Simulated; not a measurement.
# Pd3SrB, r2SCAN: a self-consistent calculation at fixed positions

Program: an electronic-structure code (development build), plane waves with its own PAW datasets. The cell is a known structure type with other elements put in, at an estimated volume. It was generated, and needn't be a real material.

## Input

Lengths are in Å, energies in eV and positions fractional. Keys for the starting density, mixing and convergence are left out.

```yaml
crystal:
  lattice:
    - [4.276207, 0.0, 0.0]
    - [0.0, 4.276207, 0.0]
    - [0.0, 0.0, 4.276207]
  atoms:
    - { symbol: Pd, position: [0.0, 0.5, 0.5] }
    - { symbol: Pd, position: [0.5, 0.0, 0.5] }
    - { symbol: Pd, position: [0.5, 0.5, 0.0] }
    - { symbol: Sr, position: [0.0, 0.0, 0.0] }
    - { symbol: B, position: [0.5, 0.5, 0.5] }
kpoints:
  mp_grid: { grid: [4, 4, 4], shift: [0.5, 0.5, 0.5] }
magnetization:
  spin_polarized: false
scf:
  occupations: { method: fermi_dirac }
  lower_state_search: "off"
hamiltonian:
  pseudopotentials: { kind: paw }
  xc: r2scan
basis:
  ecutwfc: 500
```

## Result

- Free energy: -24671.2531 eV per cell, -4934.2506 eV per atom (its zero depends on the PAW datasets)
- Energy extrapolated to zero smearing: -24671.2196 eV per cell
- Valence electrons: 67
- k-points at the start of the run: 4
- Spin: not polarised

Electrons near each atom are the smooth valence density's integral over a sphere (radii in Å: Pd 1.40, Sr 1.40, B 1.15). The spheres may overlap, only waves up to 11 Å⁻¹ are summed, and the values aren't ionic charges.

| Atom | Electrons |
|---|---|
| Pd 1 | 17.50 |
| Pd 2 | 17.50 |
| Pd 3 | 17.50 |
| Sr 4 | 8.21 |
| B 5 | 3.15 |

Long-wave Fourier components of the smooth valence density, as its integral over the cell times exp(-iG·r), in electrons:

| h k l | d, Å | Re | Im |
|---|---|---|---|
| 0 0 1 | 4.276 | -9.90 | 0.00 |
| 0 1 0 | 4.276 | -9.90 | 0.00 |
| 1 0 0 | 4.276 | -9.90 | 0.00 |
| 0 1 1 | 3.024 | -5.75 | 0.00 |
| 0 1 -1 | 3.024 | -5.75 | 0.00 |
| 1 0 1 | 3.024 | -5.75 | 0.00 |
| 1 0 -1 | 3.024 | -5.75 | 0.00 |
| 1 1 0 | 3.024 | -5.75 | 0.00 |
| 1 -1 0 | 3.024 | -5.75 | 0.00 |
| 1 1 1 | 2.469 | 31.7 | 0.00 |
| 1 1 -1 | 2.469 | 31.7 | 0.00 |
| 1 -1 1 | 2.469 | 31.7 | 0.00 |
| 1 -1 -1 | 2.469 | 31.7 | 0.00 |
| 0 0 2 | 2.138 | 27.7 | 0.00 |

This state isn't known to be the ground state.
